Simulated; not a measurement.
# Na6Si2N6, r2SCAN: a self-consistent calculation at fixed positions

Program: an electronic-structure code (development build), plane waves with its own PAW datasets. The cell is a known structure type with other elements put in, at an estimated volume. It was generated, and needn't be a real material.

## Input

Lengths are in Å, energies in eV and positions fractional. Keys for the starting density, mixing and convergence are left out.

```yaml
crystal:
  lattice:
    - [6.952339, 0.0, 0.0]
    - [-3.476169, 6.020905, 0.0]
    - [0.0, 0.0, 4.959408]
  atoms:
    - { symbol: Na, position: [0.35678, 0.28378, 0.25] }
    - { symbol: Na, position: [0.073, 0.35678, 0.75] }
    - { symbol: Na, position: [0.71622, 0.073, 0.25] }
    - { symbol: Na, position: [0.64322, 0.71622, 0.75] }
    - { symbol: Na, position: [0.927, 0.64322, 0.25] }
    - { symbol: Na, position: [0.28378, 0.927, 0.75] }
    - { symbol: Si, position: [0.3333, 0.6667, 0.25] }
    - { symbol: Si, position: [0.6666, 0.3333, 0.75] }
    - { symbol: "N", position: [0.0922, 0.3988, 0.25] }
    - { symbol: "N", position: [0.6934, 0.0922, 0.75] }
    - { symbol: "N", position: [0.6012, 0.6934, 0.25] }
    - { symbol: "N", position: [0.9078, 0.6012, 0.75] }
    - { symbol: "N", position: [0.3066, 0.9078, 0.25] }
    - { symbol: "N", position: [0.3988, 0.3066, 0.75] }
kpoints:
  mp_grid: { grid: [3, 3, 4], shift: [0.0, 0.0, 0.5] }
magnetization:
  spin_polarized: false
scf:
  occupations: { method: fermi_dirac }
  lower_state_search: "off"
hamiltonian:
  pseudopotentials: { kind: paw }
  xc: r2scan
basis:
  ecutwfc: 500
```

## Result

- Free energy: -12517.5012 eV per cell, -894.1072 eV per atom (its zero depends on the PAW datasets)
- Energy extrapolated to zero smearing: -12517.2533 eV per cell
- Valence electrons: 92
- k-points at the start of the run: 10
- Spin: not polarised

Electrons near each atom are the smooth valence density's integral over a sphere (radii in Å: Na 1.40, Si 1.40, N 1.02). The spheres may overlap, only waves up to 11 Å⁻¹ are summed, and the values aren't ionic charges.

| Atom | Electrons |
|---|---|
| Na 1 | 8.46 |
| Na 2 | 8.46 |
| Na 3 | 8.46 |
| Na 4 | 8.46 |
| Na 5 | 8.46 |
| Na 6 | 8.46 |
| Si 7 | 4.72 |
| Si 8 | 4.72 |
| N 9 | 4.73 |
| N 10 | 4.73 |
| N 11 | 4.73 |
| N 12 | 4.73 |
| N 13 | 4.73 |
| N 14 | 4.73 |

Long-wave Fourier components of the smooth valence density, as its integral over the cell times exp(-iG·r), in electrons:

| h k l | d, Å | Re | Im |
|---|---|---|---|
| 0 1 0 | 6.021 | -4.70 | 0.00 |
| 1 0 0 | 6.021 | -4.70 | 0.00 |
| 1 -1 0 | 6.021 | -4.70 | 0.00 |
| 0 1 1 | 3.828 | 1.00 | 0.00 |
| 0 1 -1 | 3.828 | -1.00 | 0.00 |
| 1 0 1 | 3.828 | -1.00 | 0.00 |
| 1 0 -1 | 3.828 | 1.00 | 0.00 |
| 1 -1 1 | 3.828 | 1.00 | 0.00 |
| 1 -1 -1 | 3.828 | -1.00 | 0.00 |
| 1 1 0 | 3.476 | -24.0 | 0.00 |
| 1 -2 0 | 3.476 | -24.0 | 0.00 |
| 2 -1 0 | 3.476 | -24.0 | 0.00 |
| 0 2 0 | 3.010 | -8.45 | 0.00 |
| 2 0 0 | 3.010 | -8.45 | 0.00 |

This state isn't known to be the ground state.
